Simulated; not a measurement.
# Br4Be2Mg6F12, LDA: a self-consistent calculation at fixed positions

Program: an electronic-structure code (development build), plane waves with its own PAW datasets. The cell is a stack of two films. It was generated, and needn't be a real material.

## Input

Lengths are in Å, energies in eV and positions fractional. Keys for the starting density, mixing and convergence are left out.

```yaml
crystal:
  lattice:
    - [5.672592, -0.022303, -0.020441]
    - [2.256152, 5.696085, -0.013381]
    - [-0.044475, -0.011152, 12.367607]
  atoms:
    - { symbol: Br, position: [0.090729, 0.128599, 0.356965] }
    - { symbol: Br, position: [0.016508, 0.301771, 0.068254] }
    - { symbol: Br, position: [0.415158, 0.477108, 0.259262] }
    - { symbol: Br, position: [0.687996, 0.936422, 0.174693] }
    - { symbol: Be, position: [0.302621, 0.220401, 0.217423] }
    - { symbol: Be, position: [0.791374, 0.216636, 0.211181] }
    - { symbol: Mg, position: [0.014274, 0.006007, 0.588753] }
    - { symbol: Mg, position: [0.247746, 0.237779, 0.759248] }
    - { symbol: Mg, position: [0.474942, 0.473252, 0.933972] }
    - { symbol: Mg, position: [0.408733, 0.384052, 0.498478] }
    - { symbol: Mg, position: [0.635764, 0.621194, 0.666596] }
    - { symbol: Mg, position: [0.876653, 0.854134, 0.847958] }
    - { symbol: F, position: [0.616356, 0.60537, 0.510162] }
    - { symbol: F, position: [0.852124, 0.846222, 0.687315] }
    - { symbol: F, position: [0.087297, 0.071834, 0.861881] }
    - { symbol: F, position: [0.687861, 0.090632, 0.491188] }
    - { symbol: F, position: [0.931502, 0.312541, 0.671818] }
    - { symbol: F, position: [0.168114, 0.551662, 0.845953] }
    - { symbol: F, position: [0.186622, 0.173131, 0.473543] }
    - { symbol: F, position: [0.414201, 0.395686, 0.655794] }
    - { symbol: F, position: [0.639413, 0.639218, 0.829441] }
    - { symbol: F, position: [0.088847, 0.690944, 0.495984] }
    - { symbol: F, position: [0.337458, 0.919099, 0.669282] }
    - { symbol: F, position: [0.564077, 0.149117, 0.843679] }
kpoints:
  mp_grid: { grid: [4, 3, 2], shift: [0.5, 0.5, 0.5] }
magnetization:
  spin_polarized: false
scf:
  occupations: { method: cold, width: 0.0458 }
  lower_state_search: "off"
hamiltonian:
  pseudopotentials: { kind: paw }
  xc: lda
basis:
  ecutwfc: 420
```

## Result

- Free energy: -31909.3370 eV per cell, -1329.5557 eV per atom (its zero depends on the PAW datasets)
- Energy extrapolated to zero smearing: -31909.3357 eV per cell
- Valence electrons: 176
- k-points at the start of the run: 12
- Spin: not polarised

Electrons near each atom are the smooth valence density's integral over a sphere (radii in Å: Br 1.40, Be 1.31, Mg 1.40, F 0.96). The spheres may overlap, only waves up to 11 Å⁻¹ are summed, and the values aren't ionic charges.

| Atom | Electrons |
|---|---|
| Br 1 | 7.33 |
| Br 2 | 6.06 |
| Br 3 | 6.22 |
| Br 4 | 6.16 |
| Be 5 | 2.18 |
| Be 6 | 2.08 |
| Mg 7 | 9.48 |
| Mg 8 | 9.61 |
| Mg 9 | 9.01 |
| Mg 10 | 9.57 |
| Mg 11 | 9.63 |
| Mg 12 | 9.36 |
| F 13 | 6.69 |
| F 14 | 6.72 |
| F 15 | 6.68 |
| F 16 | 6.69 |
| F 17 | 6.73 |
| F 18 | 6.73 |
| F 19 | 6.93 |
| F 20 | 6.73 |
| F 21 | 6.70 |
| F 22 | 6.66 |
| F 23 | 6.73 |
| F 24 | 6.72 |

Long-wave Fourier components of the smooth valence density, as its integral over the cell times exp(-iG·r), in electrons:

| h k l | d, Å | Re | Im |
|---|---|---|---|
| 0 0 1 | 12.367 | -27.8 | 56.7 |
| 0 0 2 | 6.184 | -4.37 | 1.22 |
| 0 1 0 | 5.705 | -2.26 | -15.1 |
| 1 0 0 | 5.282 | -3.21 | -5.28 |
| 0 1 -1 | 5.184 | 3.55 | 3.49 |
| 0 1 1 | 5.177 | -11.4 | 1.07 |
| 1 0 -1 | 4.868 | 1.44 | 4.79 |
| 1 1 0 | 4.858 | 7.27 | 7.57 |
| 1 0 1 | 4.847 | -1.44 | 6.21 |
| 1 1 -1 | 4.533 | -8.29 | 5.84 |
| 1 1 1 | 4.511 | -5.22 | 1.33 |
| 0 1 -2 | 4.197 | -9.49 | -2.39 |
| 0 1 2 | 4.189 | -3.99 | -5.94 |
| 0 0 3 | 4.122 | -28.8 | 10.0 |

This state isn't known to be the ground state.
